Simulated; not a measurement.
# Ba16N7, PBE: a self-consistent calculation at fixed positions

Program: an electronic-structure code (development build), plane waves with its own PAW datasets. The cell is a crystal's, with a point defect. It was generated, and needn't be a real material.

## Input

Lengths are in Å, energies in eV and positions fractional. Keys for the starting density, mixing and convergence are left out.

```yaml
crystal:
  lattice:
    - [-1.98536, 5.751286, -7.373575]
    - [-4.011463, -4.615851, -7.374133]
    - [-10.0497, 3.440159, 0.025017]
  atoms:
    - { symbol: Ba, position: [0.821188, 0.396171, 0.473535] }
    - { symbol: Ba, position: [0.302767, 0.8855, 0.002492] }
    - { symbol: Ba, position: [0.054515, 0.14334, 0.751893] }
    - { symbol: Ba, position: [0.571525, 0.62668, 0.227897] }
    - { symbol: Ba, position: [0.440446, 0.756509, 0.61753] }
    - { symbol: Ba, position: [0.952375, 0.250398, 0.098337] }
    - { symbol: Ba, position: [0.197674, 0.012469, 0.371922] }
    - { symbol: Ba, position: [0.686494, 0.518495, 0.852558] }
    - { symbol: Ba, position: [0.312217, 0.493715, 0.135448] }
    - { symbol: Ba, position: [0.828978, 0.975028, 0.635377] }
    - { symbol: Ba, position: [0.063543, 0.722124, 0.897729] }
    - { symbol: Ba, position: [0.573852, 0.208589, 0.386148] }
    - { symbol: Ba, position: [0.431006, 0.364337, 0.770379] }
    - { symbol: Ba, position: [0.941238, 0.866009, 0.267897] }
    - { symbol: Ba, position: [0.694307, 0.119935, 0.021357] }
    - { symbol: Ba, position: [0.164415, 0.636628, 0.523439] }
    - { symbol: "N", position: [0.012534, 0.015574, 0.995249] }
    - { symbol: "N", position: [0.490884, 0.508863, 0.501151] }
    - { symbol: "N", position: [0.747789, 0.259911, 0.745135] }
    - { symbol: "N", position: [0.25128, 0.751187, 0.251277] }
    - { symbol: "N", position: [0.13038, 0.868663, 0.627188] }
    - { symbol: "N", position: [0.606193, 0.385762, 0.111557] }
    - { symbol: "N", position: [0.384443, 0.617346, 0.87231] }
kpoints:
  mp_grid: { grid: [2, 2, 2], shift: [0.5, 0.5, 0.0] }
magnetization:
  spin_polarized: false
scf:
  occupations: { method: fermi_dirac, width: 0.0159 }
  lower_state_search: "off"
hamiltonian:
  pseudopotentials: { kind: paw }
  xc: pbe
basis:
  ecutwfc: 420
```

## Result

- Free energy: -97887.9072 eV per cell, -4255.9960 eV per atom (its zero depends on the PAW datasets)
- Energy extrapolated to zero smearing: -97887.8973 eV per cell
- Valence electrons: 195
- k-points at the start of the run: 4
- Spin: not polarised

Electrons near each atom are the smooth valence density's integral over a sphere (radii in Å: Ba 1.40, N 1.02). The spheres may overlap, only waves up to 11 Å⁻¹ are summed, and the values aren't ionic charges.

| Atom | Electrons |
|---|---|
| Ba 1 | 7.39 |
| Ba 2 | 7.47 |
| Ba 3 | 7.46 |
| Ba 4 | 7.42 |
| Ba 5 | 7.45 |
| Ba 6 | 7.46 |
| Ba 7 | 7.42 |
| Ba 8 | 7.46 |
| Ba 9 | 7.47 |
| Ba 10 | 7.43 |
| Ba 11 | 7.40 |
| Ba 12 | 7.38 |
| Ba 13 | 7.43 |
| Ba 14 | 7.44 |
| Ba 15 | 7.45 |
| Ba 16 | 7.46 |
| N 17 | 4.72 |
| N 18 | 4.58 |
| N 19 | 4.61 |
| N 20 | 4.66 |
| N 21 | 4.68 |
| N 22 | 4.66 |
| N 23 | 4.68 |

Long-wave Fourier components of the smooth valence density, as its integral over the cell times exp(-iG·r), in electrons:

| h k l | d, Å | Re | Im |
|---|---|---|---|
| 0 0 1 | 9.733 | 5.42 | 3.71 |
| 0 1 0 | 8.773 | -3.70 | 5.42 |
| 1 0 0 | 8.302 | -0.77 | -4.53 |
| 1 0 1 | 7.701 | -0.85 | 3.91 |
| 1 1 1 | 7.387 | 6.50 | 2.62 |
| 1 1 0 | 7.381 | 73.1 | -1.20 |
| 0 1 1 | 6.872 | 1.76 | -6.53 |
| 0 1 -1 | 6.210 | -2.35 | -4.92 |
| 1 0 -1 | 5.482 | 3.50 | -2.25 |
| 1 -1 0 | 5.223 | 0.83 | -4.95 |
| 1 1 2 | 5.037 | 1.96 | -7.52 |
| 1 1 -1 | 5.032 | 4.92 | -4.74 |
| 1 0 2 | 4.980 | 3.96 | -2.70 |
| 1 -1 1 | 4.916 | -0.79 | 7.28 |

This state isn't known to be the ground state.
